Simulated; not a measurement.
# CaSi6, PBE: a self-consistent calculation at fixed positions

Program: an electronic-structure code (development build), plane waves with its own PAW datasets. The cell is a known structure type with other elements put in, at an estimated volume. It was generated, and needn't be a real material.

## Input

Lengths are in Å, energies in eV and positions fractional. Keys for the starting density, mixing and convergence are left out.

```yaml
crystal:
  lattice:
    - [4.957682, 0.0, 0.0]
    - [0.0, 4.957682, 0.0]
    - [0.0, 0.0, 4.957682]
  atoms:
    - { symbol: Ca, position: [0.0, 0.0, 0.0] }
    - { symbol: Si, position: [0.5, 0.5, 0.207] }
    - { symbol: Si, position: [0.5, 0.5, 0.793] }
    - { symbol: Si, position: [0.207, 0.5, 0.5] }
    - { symbol: Si, position: [0.793, 0.5, 0.5] }
    - { symbol: Si, position: [0.5, 0.207, 0.5] }
    - { symbol: Si, position: [0.5, 0.793, 0.5] }
kpoints:
  mp_grid: { grid: [4, 4, 4], shift: [0.5, 0.5, 0.5] }
magnetization:
  spin_polarized: false
scf:
  occupations: { method: fermi_dirac }
  lower_state_search: "off"
hamiltonian:
  pseudopotentials: { kind: paw }
  xc: pbe
basis:
  ecutwfc: 420
```

## Result

- Free energy: -5617.4900 eV per cell, -802.4986 eV per atom (its zero depends on the PAW datasets)
- Energy extrapolated to zero smearing: -5617.4140 eV per cell
- Valence electrons: 34
- k-points at the start of the run: 4
- Spin: not polarised

Electrons near each atom are the smooth valence density's integral over a sphere (radii in Å: Ca 1.40, Si 1.40). The spheres may overlap, only waves up to 11 Å⁻¹ are summed, and the values aren't ionic charges.

| Atom | Electrons |
|---|---|
| Ca 1 | 8.30 |
| Si 2 | 4.95 |
| Si 3 | 4.95 |
| Si 4 | 4.95 |
| Si 5 | 4.95 |
| Si 6 | 4.95 |
| Si 7 | 4.95 |

Long-wave Fourier components of the smooth valence density, as its integral over the cell times exp(-iG·r), in electrons:

| h k l | d, Å | Re | Im |
|---|---|---|---|
| 0 0 1 | 4.958 | -1.35 | 0.00 |
| 0 1 0 | 4.958 | -1.35 | 0.00 |
| 1 0 0 | 4.958 | -1.35 | 0.00 |
| 0 1 1 | 3.506 | 7.81 | 0.00 |
| 0 1 -1 | 3.506 | 7.81 | 0.00 |
| 1 0 1 | 3.506 | 7.81 | 0.00 |
| 1 0 -1 | 3.506 | 7.81 | 0.00 |
| 1 1 0 | 3.506 | 7.81 | 0.00 |
| 1 -1 0 | 3.506 | 7.81 | 0.00 |
| 1 1 1 | 2.862 | 6.67 | 0.00 |
| 1 1 -1 | 2.862 | 6.67 | 0.00 |
| 1 -1 1 | 2.862 | 6.67 | 0.00 |
| 1 -1 -1 | 2.862 | 6.67 | 0.00 |
| 0 0 2 | 2.479 | 6.25 | 0.00 |

This state isn't known to be the ground state.
